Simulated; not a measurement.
# Fe2VGa, PBE with spin-orbit coupling: a self-consistent calculation at fixed positions

Program: an electronic-structure code (development build), plane waves with its own PAW datasets. The cell is a known structure type with other elements put in, at an estimated volume. It was generated, and needn't be a real material.

## Input

Lengths are in Å, energies in eV and positions fractional. Keys for the starting density, mixing and convergence are left out.

```yaml
crystal:
  lattice:
    - [0.0, 2.972087, 2.972087]
    - [2.972087, 0.0, 2.972087]
    - [2.972087, 2.972087, 0.0]
  atoms:
    - { symbol: Fe, position: [0.25, 0.25, 0.25], spin: 4, spin_axis: [-0.69053, -0.48596, -0.53573] }
    - { symbol: Fe, position: [0.75, 0.75, 0.75], spin: 4, spin_axis: [-0.69053, -0.48596, -0.53573] }
    - { symbol: V, position: [0.5, 0.5, 0.5], spin: 2, spin_axis: [-0.69053, -0.48596, -0.53573] }
    - { symbol: Ga, position: [0.0, 0.0, 0.0] }
kpoints:
  mp_grid: { grid: [5, 5, 5], shift: [0.0, 0.0, 0.0] }
magnetization:
  noncollinear: true
  spin_orbit: true
scf:
  occupations: { method: gaussian, width: 0.034 }
hamiltonian:
  pseudopotentials: { kind: paw_fr }
  xc: pbe
basis:
  ecutwfc: 420
```

## Result

- Free energy: -15657.7680 eV per cell, -3914.4420 eV per atom (its zero depends on the PAW datasets)
- Energy extrapolated to zero smearing: -15657.7676 eV per cell
- Valence electrons: 58
- k-points at the start of the run: 63
- Spin: spinor wavefunctions
- Total spin moment of the cell: about (0.0, 0.0, 0.0) μB

Electrons near each atom are the smooth valence density's integral over a sphere (radii in Å: Fe 1.40, V 1.40, Ga 1.40). The spheres may overlap, only waves up to 11 Å⁻¹ are summed, and the values aren't ionic charges. The spin moments are the program's own, under a smooth weight round each atom that overlaps its neighbours', so an atom can show some of a neighbour's spin and they needn't add up to the total.

| Atom | Electrons | Spin moment (x, y, z), μB |
|---|---|---|
| Fe 1 | 15.90 | -0.01, -0.01, -0.01 |
| Fe 2 | 15.90 | -0.01, -0.01, -0.01 |
| V 3 | 12.27 | 0.02, 0.01, 0.02 |
| Ga 4 | 12.48 | 0.00, 0.00, 0.00 |

Long-wave Fourier components of the smooth valence density, as its integral over the cell times exp(-iG·r), in electrons:

| h k l | d, Å | Re | Im |
|---|---|---|---|
| 0 0 1 | 3.432 | 0.65 | 0.00 |
| 0 1 0 | 3.432 | 0.65 | 0.00 |
| 1 0 0 | 3.432 | 0.65 | 0.00 |
| 1 1 1 | 3.432 | 0.65 | 0.00 |
| 0 1 1 | 2.972 | -5.52 | 0.00 |
| 1 0 1 | 2.972 | -5.52 | 0.00 |
| 1 1 0 | 2.972 | -5.52 | 0.00 |
| 0 1 -1 | 2.102 | 30.7 | 0.00 |
| 1 0 -1 | 2.102 | 30.7 | 0.00 |
| 1 1 2 | 2.102 | 30.7 | 0.00 |
| 1 2 1 | 2.102 | 30.7 | 0.00 |
| 1 -1 0 | 2.102 | 30.7 | 0.00 |
| 2 1 1 | 2.102 | 30.7 | 0.00 |
| 1 1 -1 | 1.792 | 1.43 | 0.00 |

This state isn't known to be the ground state.
